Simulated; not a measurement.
# FeNi, PBE: a self-consistent calculation at fixed positions

Program: an electronic-structure code (development build), plane waves with its own PAW datasets. The cell is a known structure type with other elements put in, at an estimated volume. It was generated, and needn't be a real material.

## Input

Lengths are in Å, energies in eV and positions fractional. Keys for the starting density, mixing and convergence are left out.

```yaml
crystal:
  lattice:
    - [2.52439888, 0.0, 0.0]
    - [0.0, 2.52439888, 0.0]
    - [0.0, 0.0, 3.57003914]
  atoms:
    - { symbol: Fe, position: [0.0, 0.0, 0.0], spin: 2.95, spin_axis: [0.0, 0.0, 1.0] }
    - { symbol: Ni, position: [0.5, 0.5, 0.5], spin: 1.48, spin_axis: [0.99811, 0.0, 0.06149] }
kpoints:
  mp_grid: { grid: [7, 7, 5], shift: [0.5, 0.5, 0.0] }
magnetization:
  noncollinear: true
  spin_orbit: false
scf:
  occupations: { method: fermi_dirac }
hamiltonian:
  pseudopotentials: { kind: paw }
  xc: pbe
basis:
  ecutwfc: 420
```

## Result

The moments were held by a constraint that the input above leaves out: spin_locking {"lock_directions": true}.

- Free energy: -10320.1835 eV per cell, -5160.0918 eV per atom (its zero depends on the PAW datasets)
- Energy extrapolated to zero smearing: -10320.1345 eV per cell
- Valence electrons: 34
- k-points at the start of the run: 30
- Spin: spinor wavefunctions
- Total spin moment of the cell: about (0.2, 0.0, 2.6) μB

Electrons near each atom are the smooth valence density's integral over a sphere (radii in Å: Fe 1.40, Ni 1.38). The spheres may overlap, only waves up to 11 Å⁻¹ are summed, and the values aren't ionic charges. The spin moments are the program's own, under a smooth weight round each atom that overlaps its neighbours', so an atom can show some of a neighbour's spin and they needn't add up to the total.

| Atom | Electrons | Spin moment (x, y, z), μB |
|---|---|---|
| Fe 1 | 15.89 | 0.00, 0.00, 2.54 |
| Ni 2 | 17.97 | 0.17, 0.00, 0.06 |

Long-wave Fourier components of the smooth valence density, as its integral over the cell times exp(-iG·r), in electrons:

| h k l | d, Å | Re | Im |
|---|---|---|---|
| 0 0 1 | 3.570 | -2.18 | 0.00 |
| 0 1 0 | 2.524 | -2.20 | 0.00 |
| 1 0 0 | 2.524 | -2.20 | 0.00 |
| 0 1 1 | 2.061 | 19.3 | 0.00 |
| 0 1 -1 | 2.061 | 19.3 | 0.00 |
| 1 0 1 | 2.061 | 19.3 | 0.00 |
| 1 0 -1 | 2.061 | 19.3 | 0.00 |
| 0 0 2 | 1.785 | 16.9 | 0.00 |
| 1 1 0 | 1.785 | 16.8 | 0.00 |
| 1 -1 0 | 1.785 | 16.8 | 0.00 |
| 1 1 1 | 1.597 | -1.93 | 0.00 |
| 1 1 -1 | 1.597 | -1.93 | 0.00 |
| 1 -1 1 | 1.597 | -1.93 | 0.00 |
| 1 -1 -1 | 1.597 | -1.93 | 0.00 |
